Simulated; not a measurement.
# CaClMgBi2, a composed functional: a self-consistent calculation at fixed positions

Program: an electronic-structure code (development build), plane waves with its own PAW datasets. The cell is a crystal's, with a point defect. It was generated, and needn't be a real material.

## Input

Lengths are in Å, energies in eV and positions fractional. Keys for the starting density, mixing and convergence are left out.

```yaml
crystal:
  lattice:
    - [4.844023, 0.022615, 0.010733]
    - [-2.402427, 4.165844, -0.012602]
    - [0.017384, -0.013533, 7.803432]
  atoms:
    - { symbol: Ca, position: [0.019295, 0.004403, 0.99667] }
    - { symbol: Cl, position: [0.346144, 0.664379, 0.618617] }
    - { symbol: Mg, position: [0.661596, 0.325273, 0.368952] }
    - { symbol: Bi, position: [0.371316, 0.679572, 0.235395] }
    - { symbol: Bi, position: [0.634578, 0.328482, 0.767767] }
kpoints:
  mp_grid: { grid: [4, 4, 3], shift: [0.0, 0.0, 0.0] }
magnetization:
  spin_polarized: false
scf:
  occupations: { method: fermi_dirac }
  lower_state_search: "off"
hamiltonian:
  pseudopotentials: { kind: paw }
  xc: { exchange: r2scan, correlation: pbesol }
basis:
  ecutwfc: 500
```

## Result

- Free energy: -29693.1545 eV per cell, -5938.6309 eV per atom (its zero depends on the PAW datasets)
- Energy extrapolated to zero smearing: -29693.0823 eV per cell
- Valence electrons: 57
- k-points at the start of the run: 26
- Spin: not polarised

Electrons near each atom are the smooth valence density's integral over a sphere (radii in Å: Ca 1.40, Cl 1.28, Mg 1.40, Bi 1.40). The spheres may overlap, only waves up to 11 Å⁻¹ are summed, and the values aren't ionic charges.

| Atom | Electrons |
|---|---|
| Ca 1 | 8.34 |
| Cl 2 | 6.20 |
| Mg 3 | 8.73 |
| Bi 4 | 12.97 |
| Bi 5 | 12.82 |

Long-wave Fourier components of the smooth valence density, as its integral over the cell times exp(-iG·r), in electrons:

| h k l | d, Å | Re | Im |
|---|---|---|---|
| 0 0 1 | 7.803 | 0.64 | -2.38 |
| 1 0 0 | 4.207 | -14.5 | 2.00 |
| 0 1 0 | 4.177 | -8.75 | -2.75 |
| 1 -1 0 | 4.173 | -6.69 | -3.07 |
| 0 0 2 | 3.902 | -13.2 | 3.66 |
| 1 0 1 | 3.707 | 2.90 | -0.69 |
| 1 0 -1 | 3.700 | 16.4 | -4.10 |
| 1 -1 1 | 3.689 | 20.2 | 2.52 |
| 0 1 -1 | 3.688 | 0.05 | 0.79 |
| 0 1 1 | 3.677 | 19.0 | 2.21 |
| 1 -1 -1 | 3.672 | -0.69 | -1.24 |
| 1 0 2 | 2.864 | 4.69 | -3.07 |
| 1 -1 2 | 2.858 | 22.4 | -1.84 |
| 1 0 -2 | 2.858 | 25.9 | 0.43 |

This state isn't known to be the ground state.
